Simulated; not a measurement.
# NaNbO3, PBE +U with spin-orbit coupling: a self-consistent calculation at fixed positions

Program: an electronic-structure code (development build), plane waves with its own PAW datasets. The cell is strained, with displaced atoms. It was generated, and needn't be a real material.

## Input

Lengths are in Å, energies in eV and positions fractional. Keys for the starting density, mixing and convergence are left out.

```yaml
crystal:
  lattice:
    - [3.849872, 0.018297, -0.009845]
    - [0.018297, 3.877326, -0.007923]
    - [-0.009845, -0.007923, 3.869912]
  atoms:
    - { symbol: Na, position: [0.997198, 0.985532, 0.025857] }
    - { symbol: Nb, position: [0.499603, 0.456928, 0.511914], spin: 1, spin_axis: [-0.00254, -0.00205, 0.99999] }
    - { symbol: O, position: [0.544514, 0.509361, 0.022919] }
    - { symbol: O, position: [0.031565, 0.470091, 0.511618] }
    - { symbol: O, position: [0.480502, 0.959568, 0.471005] }
kpoints:
  mp_grid: { grid: [5, 5, 5], shift: [0.0, 0.5, 0.0] }
magnetization:
  noncollinear: true
  spin_orbit: true
scf:
  occupations: { method: fermi_dirac, width: 0.0184 }
hamiltonian:
  pseudopotentials: { kind: paw_fr }
  xc: pbe
  hubbard:
    projectors: all-electron-ortho-atomic
    sites: [{ species: Nb, l: d, u_eff: 1.06 }]
basis:
  ecutwfc: 420
```

## Result

- Free energy: -7745.3408 eV per cell, -1549.0682 eV per atom (its zero depends on the PAW datasets)
- Energy extrapolated to zero smearing: -7745.3408 eV per cell
- Valence electrons: 40
- k-points at the start of the run: 125
- Spin: spinor wavefunctions, with every site's spin moment under 0.01 μB

Electrons near each atom are the smooth valence density's integral over a sphere (radii in Å: Na 1.40, Nb 1.40, O 0.95). The spheres may overlap, only waves up to 11 Å⁻¹ are summed, and the values aren't ionic charges.

| Atom | Electrons |
|---|---|
| Na 1 | 8.27 |
| Nb 2 | 12.52 |
| O 3 | 5.81 |
| O 4 | 5.87 |
| O 5 | 5.82 |

Eigenvalues of the Hubbard occupation matrices (spin and orbital together):

- Nb 2 4d: 0.29 0.29 0.29 0.29 0.30 0.30 0.36 0.36 0.37 0.37

Long-wave Fourier components of the smooth valence density, as the integral over the cell of the density times exp(-iG·r), in electrons:

| h k l | d, Å | Re | Im |
|---|---|---|---|
| 0 1 0 | 3.877 | -5.95 | -0.92 |
| 0 0 1 | 3.870 | -6.18 | -1.87 |
| 1 0 0 | 3.850 | -6.01 | -0.13 |
| 1 1 0 | 2.745 | 7.90 | -0.59 |
| 0 1 -1 | 2.745 | 7.44 | 4.08 |
| 1 0 -1 | 2.736 | 8.04 | 2.50 |
| 0 1 1 | 2.733 | 8.40 | 0.26 |
| 1 0 1 | 2.722 | 8.33 | 2.84 |
| 1 -1 0 | 2.719 | 8.08 | -0.80 |
| 1 1 -1 | 2.246 | 11.7 | 0.20 |
| 1 1 1 | 2.232 | 10.9 | -1.30 |
| 1 -1 -1 | 2.225 | 11.4 | -1.06 |
| 1 -1 1 | 2.224 | 11.2 | -2.47 |
| 0 2 0 | 1.939 | 16.4 | 4.94 |

This state isn't known to be the ground state.
